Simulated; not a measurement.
# K2PtS2, HSE06: a self-consistent calculation at fixed positions

Program: an electronic-structure code (development build), plane waves with its own PAW datasets. The cell is strained, with displaced atoms. It was generated, and needn't be a real material.

## Input

Lengths are in Å, energies in eV and positions fractional. Keys for the starting density, mixing and convergence are left out.

```yaml
crystal:
  lattice:
    - [0.038176, -0.043123, 3.630053]
    - [4.641998, -3.623996, 1.907369]
    - [4.699659, 3.750832, -1.807728]
  atoms:
    - { symbol: K, position: [0.44155, 0.671733, 0.691408] }
    - { symbol: K, position: [0.496109, 0.303009, 0.313088] }
    - { symbol: Pt, position: [0.00832, 0.004668, 0.993649] }
    - { symbol: S, position: [0.754101, 0.793775, 0.218687] }
    - { symbol: S, position: [0.266826, 0.180237, 0.793049] }
kpoints:
  mp_grid: { grid: [4, 2, 2], shift: [0, 0, 0] }
magnetization:
  spin_polarized: false
scf:
  occupations: { method: methfessel_paxton, width: 0.1599 }
hamiltonian:
  pseudopotentials: { kind: paw }
  xc: hse06
basis:
  ecutwfc: 420
```

## Result

The hybrid ran on the mesh above. Its free energy and density were then corrected to a 6×3×3 mesh, by adding the change that a PBE run showed between the two meshes.

- Free energy: -17412.4596 eV per cell, -3482.4919 eV per atom (its zero depends on the PAW datasets)
- Valence electrons: 48
- k-points at the start of the run: 12
- Spin: not polarised

Electrons near each atom are the smooth valence density's integral over a sphere (radii in Å: K 1.40, Pt 1.40, S 1.32). The spheres may overlap, only waves up to 11 Å⁻¹ are summed, and the values aren't ionic charges.

| Atom | Electrons |
|---|---|
| K 1 | 7.85 |
| K 2 | 7.85 |
| Pt 3 | 17.27 |
| S 4 | 5.42 |
| S 5 | 5.63 |

Long-wave Fourier components of the smooth valence density, as the integral over the cell of the density times exp(-iG·r), in electrons:

| h k l | d, Å | Re | Im |
|---|---|---|---|
| 0 0 1 | 5.842 | 12.4 | 0.60 |
| 0 1 0 | 5.691 | 13.0 | -0.63 |
| 0 1 1 | 4.669 | 13.6 | -0.09 |
| 0 1 -1 | 3.664 | 18.4 | -0.48 |
| 1 1 0 | 3.407 | 11.8 | 0.58 |
| 1 0 -1 | 3.358 | 7.88 | -0.43 |
| 1 1 -1 | 3.283 | -1.70 | -4.65 |
| 1 0 0 | 3.221 | 1.11 | -2.66 |
| 0 0 2 | 2.921 | -1.06 | 1.38 |
| 0 1 2 | 2.893 | 19.8 | 1.00 |
| 0 2 0 | 2.845 | 0.29 | -2.21 |
| 0 2 1 | 2.837 | 21.0 | 1.34 |
| 1 2 0 | 2.695 | 11.8 | 0.38 |
| 1 1 1 | 2.691 | 15.2 | 0.91 |

This state isn't known to be the ground state.
